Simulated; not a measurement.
# CoBr2, r2SCAN: a self-consistent calculation at fixed positions

Program: an electronic-structure code (development build), plane waves with its own PAW datasets. The cell matches entry 9016149 of the Crystallography Open Database, at 0.972 times its volume per atom.

## Input

Lengths are in Å, energies in eV and positions fractional. Keys for the starting density, mixing and convergence are left out.

```yaml
crystal:
  lattice:
    - [1.846494, 3.198219, 0.0]
    - [-1.846494, 3.198219, 0.0]
    - [0.0, 0.0, 6.111063]
  atoms:
    - { symbol: Co, position: [0.0, 0.0, 0.0] }
    - { symbol: Br, position: [0.33333, 0.33334, 0.25] }
    - { symbol: Br, position: [0.66667, 0.66666, 0.75] }
kpoints:
  mp_grid: { grid: [6, 6, 3], shift: [0.0, 0.0, 0.5] }
magnetization:
  spin_polarized: false
scf:
  occupations: { method: fermi_dirac }
  lower_state_search: "off"
hamiltonian:
  pseudopotentials: { kind: paw }
  xc: r2scan
basis:
  ecutwfc: 500
```

## Result

- Free energy: -10717.7194 eV per cell, -3572.5731 eV per atom (its zero depends on the PAW datasets)
- Energy extrapolated to zero smearing: -10717.6321 eV per cell
- Valence electrons: 31
- k-points at the start of the run: 17
- Spin: not polarised

Electrons near each atom are the smooth valence density's integral over a sphere (radii in Å: Co 1.39, Br 1.40). The spheres may overlap, only waves up to 11 Å⁻¹ are summed, and the values aren't ionic charges.

| Atom | Electrons |
|---|---|
| Co 1 | 16.15 |
| Br 2 | 6.04 |
| Br 3 | 6.04 |

Long-wave Fourier components of the smooth valence density, as its integral over the cell times exp(-iG·r), in electrons:

| h k l | d, Å | Re | Im |
|---|---|---|---|
| 0 0 1 | 6.111 | 15.6 | 0.00 |
| 1 0 0 | 3.198 | 9.74 | 0.00 |
| 0 1 0 | 3.198 | 9.74 | 0.00 |
| 1 1 0 | 3.198 | 9.74 | 0.00 |
| 0 0 2 | 3.055 | 6.79 | 0.00 |
| 1 0 1 | 2.834 | 7.76 | 0.00 |
| 1 0 -1 | 2.834 | 16.5 | 0.00 |
| 0 1 1 | 2.834 | 7.76 | 0.00 |
| 0 1 -1 | 2.834 | 16.5 | 0.00 |
| 1 1 1 | 2.834 | 16.5 | 0.00 |
| 1 1 -1 | 2.834 | 7.76 | 0.00 |
| 0 1 2 | 2.209 | 11.6 | 0.00 |
| 0 1 -2 | 2.209 | 11.6 | 0.00 |
| 1 0 2 | 2.209 | 11.6 | 0.00 |

This state isn't known to be the ground state.
